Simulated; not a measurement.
# SeIn2O2, PBE: a self-consistent calculation at fixed positions

Program: an electronic-structure code (development build), plane waves with its own PAW datasets. The cell is a known structure type with other elements put in, then strained and with its atoms displaced. It was generated, and needn't be a real material.

## Input

Lengths are in Å, energies in eV and positions fractional. Keys for the starting density, mixing and convergence are left out.

```yaml
crystal:
  lattice:
    - [0.168992, 3.86556, -0.0645]
    - [3.755047, 0.168992, 0.045321]
    - [1.890893, 2.118502, -5.986778]
  atoms:
    - { symbol: Se, position: [0.001299, 0.054599, 0.982105] }
    - { symbol: In, position: [0.358887, 0.365832, 0.289009] }
    - { symbol: In, position: [0.620031, 0.654755, 0.739593] }
    - { symbol: O, position: [0.499749, 0.009257, 0.999045] }
    - { symbol: O, position: [0.96852, 0.485253, 0.98889] }
kpoints:
  mp_grid: { grid: [5, 5, 3], shift: [0.5, 0.0, 0.5] }
magnetization:
  spin_polarized: false
scf:
  occupations: { method: fermi_dirac }
  lower_state_search: "off"
hamiltonian:
  pseudopotentials: { kind: paw }
  xc: pbe
basis:
  ecutwfc: 420
```

## Result

- Free energy: -17794.5039 eV per cell, -3558.9008 eV per atom (its zero depends on the PAW datasets)
- Energy extrapolated to zero smearing: -17794.4919 eV per cell
- Valence electrons: 54
- k-points at the start of the run: 38
- Spin: not polarised

Electrons near each atom are the smooth valence density's integral over a sphere (radii in Å: Se 1.40, In 1.40, O 0.95). The spheres may overlap, only waves up to 11 Å⁻¹ are summed, and the values aren't ionic charges.

| Atom | Electrons |
|---|---|
| Se 1 | 16.45 |
| In 2 | 11.31 |
| In 3 | 11.41 |
| O 4 | 5.76 |
| O 5 | 5.94 |

Long-wave Fourier components of the smooth valence density, as its integral over the cell times exp(-iG·r), in electrons:

| h k l | d, Å | Re | Im |
|---|---|---|---|
| 0 0 1 | 5.973 | 21.7 | 2.33 |
| 1 0 1 | 3.705 | 1.05 | 2.75 |
| 1 0 0 | 3.629 | 0.12 | 0.08 |
| 0 1 0 | 3.599 | 0.72 | -3.96 |
| 0 1 1 | 3.546 | 0.13 | -1.88 |
| 0 0 2 | 2.987 | 5.07 | 5.51 |
| 1 0 2 | 2.819 | 22.2 | 2.19 |
| 1 1 1 | 2.813 | 16.2 | -4.93 |
| 0 1 -1 | 2.764 | 21.4 | -4.47 |
| 1 0 -1 | 2.721 | 21.2 | 1.12 |
| 0 1 2 | 2.692 | 20.9 | -4.99 |
| 1 -1 0 | 2.572 | 14.3 | 4.14 |
| 1 1 2 | 2.551 | 0.01 | -2.31 |
| 1 1 0 | 2.539 | -0.76 | -4.22 |

This state isn't known to be the ground state.
